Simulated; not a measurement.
# Ga2Ti2Fe4, PBE with spin-orbit coupling: a self-consistent calculation at fixed positions

Program: an electronic-structure code (development build), plane waves with its own PAW datasets. The cell matches entry 1524873 of the Crystallography Open Database, at 1.022 times its volume per atom.

## Input

Lengths are in Å, energies in eV and positions fractional. Keys for the starting density, mixing and convergence are left out.

```yaml
crystal:
  lattice:
    - [2.948769, 2.948769, 5.897538]
    - [-2.948769, 2.948769, 0.0]
    - [2.948769, 2.948769, 0.0]
  atoms:
    - { symbol: Ga, position: [0.0, 0.0, 0.0] }
    - { symbol: Ga, position: [0.5, 0.5, 0.0] }
    - { symbol: Ti, position: [0.0, 0.5, 0.5], spin: 1, spin_axis: [1.0, 0.0, 0.0] }
    - { symbol: Ti, position: [0.5, 0.0, 0.5], spin: 1, spin_axis: [-0.5, 0.86602, 0.0] }
    - { symbol: Fe, position: [0.25, 0.0, 0.25], spin: 4, spin_axis: [-0.49999, -0.86603, 0.0] }
    - { symbol: Fe, position: [0.75, 0.5, 0.25], spin: 4, spin_axis: [1.0, 1.0e-05, 0.0] }
    - { symbol: Fe, position: [0.25, 0.5, 0.75], spin: 4, spin_axis: [-0.50002, 0.86602, 0.0] }
    - { symbol: Fe, position: [0.75, 0.0, 0.75], spin: 4, spin_axis: [-0.49998, -0.86604, 0.0] }
kpoints:
  mp_grid: { grid: [3, 4, 5], shift: [0.5, 0.0, 0.0] }
magnetization:
  noncollinear: true
  spin_orbit: true
scf:
  occupations: { method: fermi_dirac, width: 0.0186 }
hamiltonian:
  pseudopotentials: { kind: paw_fr }
  xc: pbe
basis:
  ecutwfc: 420
```

## Result

- Free energy: -30491.2379 eV per cell, -3811.4047 eV per atom (its zero depends on the PAW datasets)
- Energy extrapolated to zero smearing: -30491.2340 eV per cell
- Valence electrons: 114
- k-points at the start of the run: 60
- Spin: spinor wavefunctions
- Total spin moment of the cell: about (-0.7, -0.9, -1.4) μB

Electrons near each atom are the smooth valence density's integral over a sphere (radii in Å: Ga 1.40, Ti 1.40, Fe 1.40). The spheres may overlap, only waves up to 11 Å⁻¹ are summed, and the values aren't ionic charges. The spin moments are the program's own, under a smooth weight round each atom that overlaps its neighbours', so an atom can show some of a neighbour's spin and they needn't add up to the total.

| Atom | Electrons | Spin moment (x, y, z), μB |
|---|---|---|
| Ga 1 | 12.49 | 0.00, 0.01, 0.01 |
| Ga 2 | 12.49 | 0.00, 0.01, 0.01 |
| Ti 3 | 11.31 | 0.09, 0.12, 0.19 |
| Ti 4 | 11.31 | 0.09, 0.12, 0.19 |
| Fe 5 | 16.01 | -0.22, -0.29, -0.48 |
| Fe 6 | 16.01 | -0.22, -0.29, -0.47 |
| Fe 7 | 16.01 | -0.22, -0.29, -0.47 |
| Fe 8 | 16.01 | -0.22, -0.29, -0.48 |

Long-wave Fourier components of the smooth valence density, as the integral over the cell of the density times exp(-iG·r), in electrons:

| h k l | d, Å | Re | Im |
|---|---|---|---|
| 0 0 1 | 3.405 | 3.37 | 0.00 |
| 1 1 0 | 3.405 | 3.36 | 0.00 |
| 1 -1 0 | 3.405 | 3.36 | 0.00 |
| 2 0 1 | 3.405 | 3.37 | 0.00 |
| 1 1 1 | 2.949 | -13.0 | 0.00 |
| 1 -1 1 | 2.949 | -13.0 | 0.00 |
| 2 0 0 | 2.949 | -13.0 | 0.00 |
| 0 2 0 | 2.085 | 59.2 | 0.00 |
| 1 1 -1 | 2.085 | 59.2 | 0.00 |
| 1 -1 -1 | 2.085 | 59.2 | 0.00 |
| 2 0 2 | 2.085 | 59.1 | 0.00 |
| 3 1 1 | 2.085 | 59.2 | 0.00 |
| 3 -1 1 | 2.085 | 59.2 | 0.00 |
| 0 2 1 | 1.778 | 4.45 | 0.00 |

This state isn't known to be the ground state.
